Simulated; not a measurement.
# RuZr, a composed functional: a self-consistent calculation at fixed positions

Program: an electronic-structure code (development build), plane waves with its own PAW datasets. The cell is a known structure type with other elements put in, at an estimated volume. It was generated, and needn't be a real material.

## Input

Lengths are in Å, energies in eV and positions fractional. Keys for the starting density, mixing and convergence are left out.

```yaml
crystal:
  lattice:
    - [3.201742, 0.0, 0.0]
    - [0.0, 3.201742, 0.0]
    - [0.0, 0.0, 3.253497]
  atoms:
    - { symbol: Ru, position: [0.0, 0.0, 0.0] }
    - { symbol: Zr, position: [0.5, 0.5, 0.5] }
kpoints:
  mp_grid: { grid: [6, 6, 6], shift: [0.0, 0.0, 0.0] }
magnetization:
  spin_polarized: false
scf:
  occupations: { method: fermi_dirac }
  lower_state_search: "off"
hamiltonian:
  pseudopotentials: { kind: paw }
  xc: { exchange: r2scan, correlation: pbesol }
basis:
  ecutwfc: 500
```

## Result

- Free energy: -10101.5865 eV per cell, -5050.7932 eV per atom (its zero depends on the PAW datasets)
- Energy extrapolated to zero smearing: -10101.5699 eV per cell
- Valence electrons: 28
- k-points at the start of the run: 40
- Spin: not polarised

Electrons near each atom are the smooth valence density's integral over a sphere (radii in Å: Ru 1.40, Zr 1.40). The spheres may overlap, only waves up to 11 Å⁻¹ are summed, and the values aren't ionic charges.

| Atom | Electrons |
|---|---|
| Ru 1 | 15.34 |
| Zr 2 | 10.24 |

Long-wave Fourier components of the smooth valence density, as its integral over the cell times exp(-iG·r), in electrons:

| h k l | d, Å | Re | Im |
|---|---|---|---|
| 0 0 1 | 3.253 | 3.93 | 0.00 |
| 0 1 0 | 3.202 | 3.91 | 0.00 |
| 1 0 0 | 3.202 | 3.91 | 0.00 |
| 0 1 1 | 2.282 | 11.0 | 0.00 |
| 0 1 -1 | 2.282 | 11.0 | 0.00 |
| 1 0 1 | 2.282 | 11.0 | 0.00 |
| 1 0 -1 | 2.282 | 11.0 | 0.00 |
| 1 1 0 | 2.264 | 10.9 | 0.00 |
| 1 -1 0 | 2.264 | 10.9 | 0.00 |
| 1 1 1 | 1.858 | 2.30 | 0.00 |
| 1 1 -1 | 1.858 | 2.30 | 0.00 |
| 1 -1 1 | 1.858 | 2.30 | 0.00 |
| 1 -1 -1 | 1.858 | 2.30 | 0.00 |
| 0 0 2 | 1.627 | 5.63 | 0.00 |

This state isn't known to be the ground state.
